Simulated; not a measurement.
# MgYb, a composed functional: a self-consistent calculation at fixed positions

Program: an electronic-structure code (development build), plane waves with its own PAW datasets. The cell is a known structure type with other elements put in, at an estimated volume. It was generated, and needn't be a real material.

## Input

Lengths are in Å, energies in eV and positions fractional. Keys for the starting density, mixing and convergence are left out.

```yaml
crystal:
  lattice:
    - [3.460666, 0.0, 0.0]
    - [0.0, 3.460666, 0.0]
    - [0.0, 0.0, 3.460666]
  atoms:
    - { symbol: Mg, position: [0.0, 0.0, 0.0] }
    - { symbol: Yb, position: [0.5, 0.5, 0.5] }
kpoints:
  mp_grid: { grid: [5, 5, 5], shift: [0.5, 0.5, 0.5] }
magnetization:
  spin_polarized: false
scf:
  occupations: { method: fermi_dirac }
  lower_state_search: standard
hamiltonian:
  pseudopotentials: { kind: paw }
  xc: { exchange: r2scan, correlation: pbe }
basis:
  ecutwfc: 500
```

## Result

- Free energy: -15729.4314 eV per cell, -7864.7157 eV per atom (its zero depends on the PAW datasets)
- Energy extrapolated to zero smearing: -15729.3817 eV per cell
- Valence electrons: 34
- k-points at the start of the run: 10
- Spin: not polarised

Electrons near each atom are the smooth valence density's integral over a sphere (radii in Å: Mg 1.40, Yb 1.40). The spheres may overlap, only waves up to 11 Å⁻¹ are summed, and the values aren't ionic charges.

| Atom | Electrons |
|---|---|
| Mg 1 | 9.22 |
| Yb 2 | 22.18 |

Long-wave Fourier components of the smooth valence density, as its integral over the cell times exp(-iG·r), in electrons:

| h k l | d, Å | Re | Im |
|---|---|---|---|
| 0 0 1 | 3.461 | -10.1 | 0.00 |
| 0 1 0 | 3.461 | -10.1 | 0.00 |
| 1 0 0 | 3.461 | -10.1 | 0.00 |
| 0 1 1 | 2.447 | 20.7 | 0.00 |
| 0 1 -1 | 2.447 | 20.7 | 0.00 |
| 1 0 1 | 2.447 | 20.7 | 0.00 |
| 1 0 -1 | 2.447 | 20.7 | 0.00 |
| 1 1 0 | 2.447 | 20.7 | 0.00 |
| 1 -1 0 | 2.447 | 20.7 | 0.00 |
| 1 1 1 | 1.998 | -6.28 | 0.00 |
| 1 1 -1 | 1.998 | -6.28 | 0.00 |
| 1 -1 1 | 1.998 | -6.28 | 0.00 |
| 1 -1 -1 | 1.998 | -6.28 | 0.00 |
| 0 0 2 | 1.730 | 15.2 | 0.00 |

This state isn't known to be the ground state.
